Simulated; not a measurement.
# TmCl2, LDA +U with spin-orbit coupling: a self-consistent calculation at fixed positions

Program: an electronic-structure code (development build), plane waves with its own PAW datasets. The cell is a known structure type with other elements put in, at an estimated volume, with no exact symmetry. It was generated, and needn't be a real material.

## Input

Lengths are in Å, energies in eV and positions fractional. Keys for the starting density, mixing and convergence are left out.

```yaml
crystal:
  lattice:
    - [0.0, 3.35673051, 3.35673051]
    - [3.35673051, 0.0, 3.35673051]
    - [3.35673051, 3.35673051, 0.0]
  atoms:
    - { symbol: Tm, position: [0.002917448, 0.995973576, 0.010923676] }
    - { symbol: Cl, position: [0.246146552, 0.257414812, 0.246424805] }
    - { symbol: Cl, position: [0.74616385, 0.757445173, 0.746620666] }
kpoints:
  mp_grid: { grid: [5, 5, 5], shift: [0.0, 0.0, 0.0] }
magnetization:
  noncollinear: true
  spin_orbit: true
scf:
  occupations: { method: fermi_dirac, width: 0.0259 }
hamiltonian:
  pseudopotentials: { kind: paw_fr }
  xc: lda
  hubbard:
    projectors: all-electron-ortho-atomic
    sites: [{ species: Tm, l: f, u_eff: 3.61 }]
basis:
  ecutwfc: 420
```

## Result

- Free energy: -14790.4129 eV per cell, -4930.1376 eV per atom (its zero depends on the PAW datasets)
- Energy extrapolated to zero smearing: -14790.3951 eV per cell
- Valence electrons: 37
- k-points at the start of the run: 63
- Spin: spinor wavefunctions, with every site's spin moment under 0.01 μB

Electrons near each atom are the smooth valence density's integral over a sphere (radii in Å: Tm 1.40, Cl 1.28). The spheres may overlap, only waves up to 11 Å⁻¹ are summed, and the values aren't ionic charges.

| Atom | Electrons |
|---|---|
| Tm 1 | 20.84 |
| Cl 2 | 6.23 |
| Cl 3 | 6.23 |

Eigenvalues of the Hubbard occupation matrices (spin and orbital together):

- Tm 1 4f: 0.50 0.50 1.00 1.00 1.00 1.00 1.00 1.00 1.00 1.00 1.00 1.00 1.00 1.00

Long-wave Fourier components of the smooth valence density, as its integral over the cell times exp(-iG·r), in electrons:

| h k l | d, Å | Re | Im |
|---|---|---|---|
| 0 1 0 | 3.876 | 17.9 | 0.45 |
| 1 0 0 | 3.876 | 17.9 | -0.33 |
| 0 0 1 | 3.876 | 17.9 | -1.23 |
| 1 1 1 | 3.876 | 17.9 | -1.10 |
| 1 1 0 | 3.357 | 8.69 | 0.30 |
| 0 1 1 | 3.357 | 8.68 | -0.53 |
| 1 0 1 | 3.357 | 8.63 | -1.86 |
| 1 2 1 | 2.374 | 18.2 | -0.71 |
| 1 -1 0 | 2.374 | 18.2 | -0.27 |
| 2 1 1 | 2.374 | 18.2 | -0.98 |
| 0 1 -1 | 2.374 | 18.2 | 0.97 |
| 1 0 -1 | 2.374 | 18.2 | 0.70 |
| 1 1 2 | 2.374 | 18.1 | -1.68 |
| 1 2 0 | 2.024 | 11.9 | 0.38 |

A later search on this cell and these settings reached a state 352 meV per atom lower, so the state above isn't the ground state. An open f shell has many self-consistent states, and a run often ends in a higher one.
